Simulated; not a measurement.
# CdSnNa2S4, a composed functional: a self-consistent calculation at fixed positions

Program: an electronic-structure code (development build), plane waves with its own PAW datasets. The cell is strained, with displaced atoms. It was generated, and needn't be a real material.

## Input

Lengths are in Å, energies in eV and positions fractional. Keys for the starting density, mixing and convergence are left out.

```yaml
crystal:
  lattice:
    - [4.594195, 4.71451, -0.052722]
    - [4.777245, -4.894859, 0.029456]
    - [4.704608, -0.049527, -4.77726]
  atoms:
    - { symbol: Cd, position: [0.057811, 0.982788, 0.493002] }
    - { symbol: Sn, position: [0.276615, 0.734165, 0.012912] }
    - { symbol: Na, position: [0.780843, 0.179526, 0.014122] }
    - { symbol: Na, position: [0.540264, 0.48047, 0.506136] }
    - { symbol: S, position: [0.581843, 0.835583, 0.001036] }
    - { symbol: S, position: [0.146987, 0.363492, 0.016721] }
    - { symbol: S, position: [0.381228, 0.098303, 0.519739] }
    - { symbol: S, position: [0.89549, 0.643628, 0.441478] }
kpoints:
  mp_grid: { grid: [4, 3, 4], shift: [0.0, 0.0, 0.0] }
magnetization:
  spin_polarized: false
scf:
  occupations: { method: fermi_dirac, width: 0.0671 }
  lower_state_search: "off"
hamiltonian:
  pseudopotentials: { kind: paw }
  xc:
    exchange: { pbe: { weight: 1.0, kappa: 1.014, mu: 0.1478 } }
    correlation: pbe
basis:
  ecutwfc: 420
```

## Result

- Free energy: -20673.7262 eV per cell, -2584.2158 eV per atom (its zero depends on the PAW datasets)
- Energy extrapolated to zero smearing: -20673.7262 eV per cell
- Valence electrons: 76
- k-points at the start of the run: 26
- Spin: not polarised

Electrons near each atom are the smooth valence density's integral over a sphere (radii in Å: Cd 1.40, Sn 1.40, Na 1.40, S 1.32). The spheres may overlap, only waves up to 11 Å⁻¹ are summed, and the values aren't ionic charges.

| Atom | Electrons |
|---|---|
| Cd 1 | 18.66 |
| Sn 2 | 12.49 |
| Na 3 | 8.23 |
| Na 4 | 8.46 |
| S 5 | 5.60 |
| S 6 | 5.21 |
| S 7 | 5.29 |
| S 8 | 5.30 |

Long-wave Fourier components of the smooth valence density, as the integral over the cell of the density times exp(-iG·r), in electrons:

| h k l | d, Å | Re | Im |
|---|---|---|---|
| 0 1 0 | 5.575 | 11.9 | 6.61 |
| 0 1 1 | 5.537 | -7.23 | 3.62 |
| 1 0 1 | 5.457 | -9.71 | -3.35 |
| 1 0 0 | 5.373 | 7.16 | -9.41 |
| 1 -1 0 | 4.801 | 5.29 | -3.02 |
| 0 0 1 | 4.765 | -5.75 | -3.57 |
| 1 1 1 | 4.683 | -5.14 | 3.54 |
| 0 2 1 | 3.419 | -37.4 | 1.33 |
| 1 -1 1 | 3.412 | -32.3 | 28.9 |
| 1 -1 -1 | 3.353 | -32.0 | 26.9 |
| 1 1 2 | 3.352 | 24.6 | -7.19 |
| 1 1 0 | 3.329 | 24.1 | -4.44 |
| 2 0 1 | 3.290 | -30.7 | 7.65 |
| 1 -2 0 | 2.930 | 1.23 | -0.39 |

This state isn't known to be the ground state.
